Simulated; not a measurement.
# Y2P2O8, PBE: a self-consistent calculation at fixed positions

Program: an electronic-structure code (development build), plane waves with its own PAW datasets. The cell is a known structure type with other elements put in, at an estimated volume. It was generated, and needn't be a real material.

## Input

Lengths are in Å, energies in eV and positions fractional. Keys for the starting density, mixing and convergence are left out.

```yaml
crystal:
  lattice:
    - [-3.395262, 3.395262, 3.089244]
    - [3.395262, -3.395262, 3.089244]
    - [3.395262, 3.395262, -3.089244]
  atoms:
    - { symbol: "Y", position: [0.0, 0.0, 0.0] }
    - { symbol: "Y", position: [0.75, 0.25, 0.5] }
    - { symbol: P, position: [0.5, 0.5, 0.0] }
    - { symbol: P, position: [0.25, 0.75, 0.5] }
    - { symbol: O, position: [0.477, 0.301, 0.176] }
    - { symbol: O, position: [0.051, 0.375, 0.324] }
    - { symbol: O, position: [0.125, 0.301, 0.824] }
    - { symbol: O, position: [0.051, 0.727, 0.676] }
    - { symbol: O, position: [0.273, 0.949, 0.324] }
    - { symbol: O, position: [0.699, 0.523, 0.824] }
    - { symbol: O, position: [0.625, 0.949, 0.676] }
    - { symbol: O, position: [0.699, 0.875, 0.176] }
kpoints:
  mp_grid: { grid: [4, 4, 4], shift: [0.5, 0.5, 0.5] }
magnetization:
  spin_polarized: false
scf:
  occupations: { method: fermi_dirac }
  lower_state_search: "off"
hamiltonian:
  pseudopotentials: { kind: paw }
  xc: pbe
basis:
  ecutwfc: 420
```

## Result

- Free energy: -13759.0300 eV per cell, -1146.5858 eV per atom (its zero depends on the PAW datasets)
- Energy extrapolated to zero smearing: -13759.0300 eV per cell
- Valence electrons: 80
- k-points at the start of the run: 11
- Spin: not polarised

Electrons near each atom are the smooth valence density's integral over a sphere (radii in Å: Y 1.40, P 1.39, O 0.95). The spheres may overlap, only waves up to 11 Å⁻¹ are summed, and the values aren't ionic charges.

| Atom | Electrons |
|---|---|
| Y 1 | 9.34 |
| Y 2 | 9.34 |
| P 3 | 6.72 |
| P 4 | 6.72 |
| O 5 | 5.79 |
| O 6 | 5.79 |
| O 7 | 5.79 |
| O 8 | 5.79 |
| O 9 | 5.79 |
| O 10 | 5.79 |
| O 11 | 5.79 |
| O 12 | 5.79 |

Long-wave Fourier components of the smooth valence density, as its integral over the cell times exp(-iG·r), in electrons:

| h k l | d, Å | Re | Im |
|---|---|---|---|
| 0 1 0 | 4.570 | 5.46 | -5.46 |
| 0 1 -1 | 4.570 | 5.46 | 5.46 |
| 1 0 0 | 4.570 | 5.46 | 5.46 |
| 1 0 -1 | 4.570 | 5.46 | -5.46 |
| 1 -1 -1 | 3.395 | 23.5 | 0.00 |
| 1 -1 1 | 3.395 | 23.5 | 0.00 |
| 0 1 1 | 2.725 | -4.32 | -4.32 |
| 0 1 -2 | 2.725 | -4.32 | 4.32 |
| 1 0 1 | 2.725 | -4.32 | 4.32 |
| 1 0 -2 | 2.725 | -4.32 | -4.32 |
| 1 -2 0 | 2.725 | -4.32 | 4.32 |
| 1 -2 1 | 2.725 | -4.32 | -4.32 |
| 2 -1 0 | 2.725 | -4.32 | 4.32 |
| 2 -1 -1 | 2.725 | -4.32 | -4.32 |

This state isn't known to be the ground state.
